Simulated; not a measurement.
# Sr6Ge4N4, a composed functional: a self-consistent calculation at fixed positions

Program: an electronic-structure code (development build), plane waves with its own PAW datasets. The cell matches entry 1005027 of the Crystallography Open Database, at 1.038 times its volume per atom.

## Input

Lengths are in Å, energies in eV and positions fractional. Keys for the starting density, mixing and convergence are left out.

```yaml
crystal:
  lattice:
    - [9.143654, 0.0, 0.0]
    - [0.0, 3.931002, 0.0]
    - [-3.725168, 0.0, 9.028994]
  atoms:
    - { symbol: Sr, position: [0.3165, 0.25, 0.9442] }
    - { symbol: Sr, position: [0.6835, 0.75, 0.0558] }
    - { symbol: Sr, position: [0.5202, 0.25, 0.6701] }
    - { symbol: Sr, position: [0.4798, 0.75, 0.3299] }
    - { symbol: Sr, position: [0.1175, 0.25, 0.3522] }
    - { symbol: Sr, position: [0.8825, 0.75, 0.6478] }
    - { symbol: Ge, position: [0.758, 0.25, 0.3485] }
    - { symbol: Ge, position: [0.242, 0.75, 0.6515] }
    - { symbol: Ge, position: [0.9155, 0.25, 0.9441] }
    - { symbol: Ge, position: [0.0845, 0.75, 0.0559] }
    - { symbol: "N", position: [0.6804, 0.25, 0.5108] }
    - { symbol: "N", position: [0.3196, 0.75, 0.4892] }
    - { symbol: "N", position: [0.5733, 0.25, 0.1784] }
    - { symbol: "N", position: [0.4267, 0.75, 0.8216] }
kpoints:
  mp_grid: { grid: [2, 5, 2], shift: [0.5, 0.0, 0.5] }
magnetization:
  spin_polarized: false
scf:
  occupations: { method: cold, width: 0.0961 }
  lower_state_search: "off"
hamiltonian:
  pseudopotentials: { kind: paw }
  xc: { exchange: r2scan, correlation: pbesol }
basis:
  ecutwfc: 500
```

## Result

- Free energy: -40159.8104 eV per cell, -2868.5579 eV per atom (its zero depends on the PAW datasets)
- Energy extrapolated to zero smearing: -40159.8126 eV per cell
- Valence electrons: 136
- k-points at the start of the run: 6
- Spin: not polarised

Electrons near each atom are the smooth valence density's integral over a sphere (radii in Å: Sr 1.40, Ge 1.40, N 1.02). The spheres may overlap, only waves up to 11 Å⁻¹ are summed, and the values aren't ionic charges.

| Atom | Electrons |
|---|---|
| Sr 1 | 8.07 |
| Sr 2 | 8.07 |
| Sr 3 | 8.10 |
| Sr 4 | 8.10 |
| Sr 5 | 8.02 |
| Sr 6 | 8.02 |
| Ge 7 | 13.41 |
| Ge 8 | 13.41 |
| Ge 9 | 13.00 |
| Ge 10 | 13.00 |
| N 11 | 4.79 |
| N 12 | 4.79 |
| N 13 | 4.86 |
| N 14 | 4.86 |

Long-wave Fourier components of the smooth valence density, as its integral over the cell times exp(-iG·r), in electrons:

| h k l | d, Å | Re | Im |
|---|---|---|---|
| 0 0 1 | 9.029 | 1.60 | 0.00 |
| 1 0 0 | 8.453 | -0.28 | 0.00 |
| 1 0 -1 | 7.840 | 0.65 | 0.00 |
| 1 0 1 | 5.252 | 28.0 | 0.00 |
| 1 0 -2 | 4.818 | 23.9 | 0.00 |
| 2 0 -1 | 4.552 | 38.8 | 0.00 |
| 0 0 2 | 4.514 | 13.0 | 0.00 |
| 2 0 0 | 4.226 | -6.53 | 0.00 |
| 2 0 -2 | 3.920 | 11.9 | 0.00 |
| 0 1 1 | 3.604 | -11.6 | 0.00 |
| 0 1 -1 | 3.604 | 11.6 | 0.00 |
| 1 1 0 | 3.564 | 26.7 | 0.00 |
| 1 -1 0 | 3.564 | -26.7 | 0.00 |
| 1 1 -1 | 3.514 | -7.31 | 0.00 |

This state isn't known to be the ground state.
